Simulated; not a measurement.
# F6Cs2Ni, r2SCAN +U: a self-consistent calculation at fixed positions

Program: an electronic-structure code (development build), plane waves with its own PAW datasets. The cell is a known structure type with other elements put in, then strained and with its atoms displaced. It was generated, and needn't be a real material.

## Input

Lengths are in Å, energies in eV and positions fractional. Keys for the starting density, mixing and convergence are left out.

```yaml
crystal:
  lattice:
    - [0.038967, 4.376474, 4.335587]
    - [4.36949, 0.000134, 4.37442]
    - [4.219389, 4.265207, 0.150234]
  atoms:
    - { symbol: F, position: [0.810592, 0.19736, 0.182768], spin: 0.0 }
    - { symbol: F, position: [0.198853, 0.808243, 0.194236], spin: 0.0 }
    - { symbol: F, position: [0.19346, 0.8321, 0.80185], spin: 0.0 }
    - { symbol: F, position: [0.803068, 0.199897, 0.800865], spin: 0.0 }
    - { symbol: F, position: [0.184247, 0.18732, 0.815303], spin: 0.0 }
    - { symbol: F, position: [0.799017, 0.805997, 0.202837], spin: 0.0 }
    - { symbol: Cs, position: [0.254608, 0.259248, 0.24552], spin: 0.0 }
    - { symbol: Cs, position: [0.749379, 0.75749, 0.735582], spin: 0.0 }
    - { symbol: Ni, position: [0.994807, 0.009108, 0.989754], spin: 2.0 }
kpoints:
  mp_grid: { grid: [4, 4, 4], shift: [0.0, 0.5, 0.0] }
magnetization:
  spin_polarized: true
scf:
  occupations: { method: gaussian, width: 0.0283 }
  lower_state_search: "off"
hamiltonian:
  pseudopotentials: { kind: paw }
  xc: r2scan
  hubbard:
    projectors: all-electron-ortho-atomic
    sites: [{ species: Ni, l: d, u_eff: 1.17 }]
basis:
  ecutwfc: 500
```

## Result

- Free energy: -22077.8232 eV per cell, -2453.0915 eV per atom (its zero depends on the PAW datasets)
- Energy extrapolated to zero smearing: -22077.8232 eV per cell
- Valence electrons: 78
- k-points at the start of the run: 32
- Spin: collinear, with every site's spin moment under 0.01 μB

Electrons near each atom are the smooth valence density's integral over a sphere (radii in Å: F 0.96, Cs 1.40, Ni 1.38). The spheres may overlap, only waves up to 11 Å⁻¹ are summed, and the values aren't ionic charges.

| Atom | Electrons |
|---|---|
| F 1 | 6.86 |
| F 2 | 6.76 |
| F 3 | 6.94 |
| F 4 | 6.83 |
| F 5 | 6.91 |
| F 6 | 6.80 |
| Cs 7 | 6.72 |
| Cs 8 | 6.73 |
| Ni 9 | 23.02 |

Eigenvalues of the Hubbard occupation matrices (spin up; spin down):

- Ni 9 3d: 0.46 0.46 0.99 0.99 1.00; 0.46 0.46 0.99 0.99 1.00

Long-wave Fourier components of the smooth valence density, as the integral over the cell of the density times exp(-iG·r), in electrons:

| h k l | d, Å | Re | Im |
|---|---|---|---|
| 1 1 1 | 5.027 | 30.6 | 0.30 |
| 0 1 0 | 5.027 | 30.0 | -1.35 |
| 1 0 0 | 4.965 | 28.8 | 0.69 |
| 0 0 1 | 4.797 | 28.5 | 0.93 |
| 1 0 1 | 4.319 | 20.0 | 1.29 |
| 1 1 0 | 4.276 | 20.6 | -2.10 |
| 0 1 1 | 4.271 | 21.3 | -0.15 |
| 1 2 1 | 3.091 | 15.4 | -0.28 |
| 2 1 1 | 3.080 | 13.6 | -0.29 |
| 1 -1 0 | 3.078 | 14.1 | 1.01 |
| 0 1 -1 | 2.998 | 13.1 | -4.09 |
| 1 1 2 | 2.997 | 13.7 | 1.32 |
| 1 0 -1 | 2.956 | 13.5 | -1.47 |
| 2 0 1 | 2.627 | 11.3 | 1.85 |

This state isn't known to be the ground state.
